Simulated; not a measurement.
# RbN, r2SCAN: a self-consistent calculation at fixed positions

Program: an electronic-structure code (development build), plane waves with its own PAW datasets. The cell is a known structure type with other elements put in, at an estimated volume. It was generated, and needn't be a real material.

## Input

Lengths are in Å, energies in eV and positions fractional. Keys for the starting density, mixing and convergence are left out.

```yaml
crystal:
  lattice:
    - [0.0, 2.804953, 2.804953]
    - [2.804953, 0.0, 2.804953]
    - [2.804953, 2.804953, 0.0]
  atoms:
    - { symbol: Rb, position: [0.5, 0.5, 0.5] }
    - { symbol: "N", position: [0.0, 0.0, 0.0] }
kpoints:
  mp_grid: { grid: [6, 6, 6], shift: [0.0, 0.0, 0.0] }
magnetization:
  spin_polarized: false
scf:
  occupations: { method: fermi_dirac }
  lower_state_search: "off"
hamiltonian:
  pseudopotentials: { kind: paw }
  xc: r2scan
basis:
  ecutwfc: 500
```

## Result

- Free energy: -3658.8799 eV per cell, -1829.4400 eV per atom (its zero depends on the PAW datasets)
- Energy extrapolated to zero smearing: -3658.7844 eV per cell
- Valence electrons: 14
- k-points at the start of the run: 16
- Spin: not polarised

Electrons near each atom are the smooth valence density's integral over a sphere (radii in Å: Rb 1.40, N 1.02). The spheres may overlap, only waves up to 11 Å⁻¹ are summed, and the values aren't ionic charges.

| Atom | Electrons |
|---|---|
| Rb 1 | 7.52 |
| N 2 | 4.35 |

Long-wave Fourier components of the smooth valence density, as its integral over the cell times exp(-iG·r), in electrons:

| h k l | d, Å | Re | Im |
|---|---|---|---|
| 0 0 1 | 3.239 | -1.01 | 0.00 |
| 0 1 0 | 3.239 | -1.01 | 0.00 |
| 1 0 0 | 3.239 | -1.01 | 0.00 |
| 1 1 1 | 3.239 | -1.01 | 0.00 |
| 0 1 1 | 2.805 | 6.96 | 0.00 |
| 1 0 1 | 2.805 | 6.96 | 0.00 |
| 1 1 0 | 2.805 | 6.96 | 0.00 |
| 0 1 -1 | 1.983 | 3.67 | 0.00 |
| 1 0 -1 | 1.983 | 3.67 | 0.00 |
| 1 1 2 | 1.983 | 3.67 | 0.00 |
| 1 2 1 | 1.983 | 3.67 | 0.00 |
| 1 -1 0 | 1.983 | 3.67 | 0.00 |
| 2 1 1 | 1.983 | 3.67 | 0.00 |
| 0 1 2 | 1.692 | 0.40 | 0.00 |

This state isn't known to be the ground state.
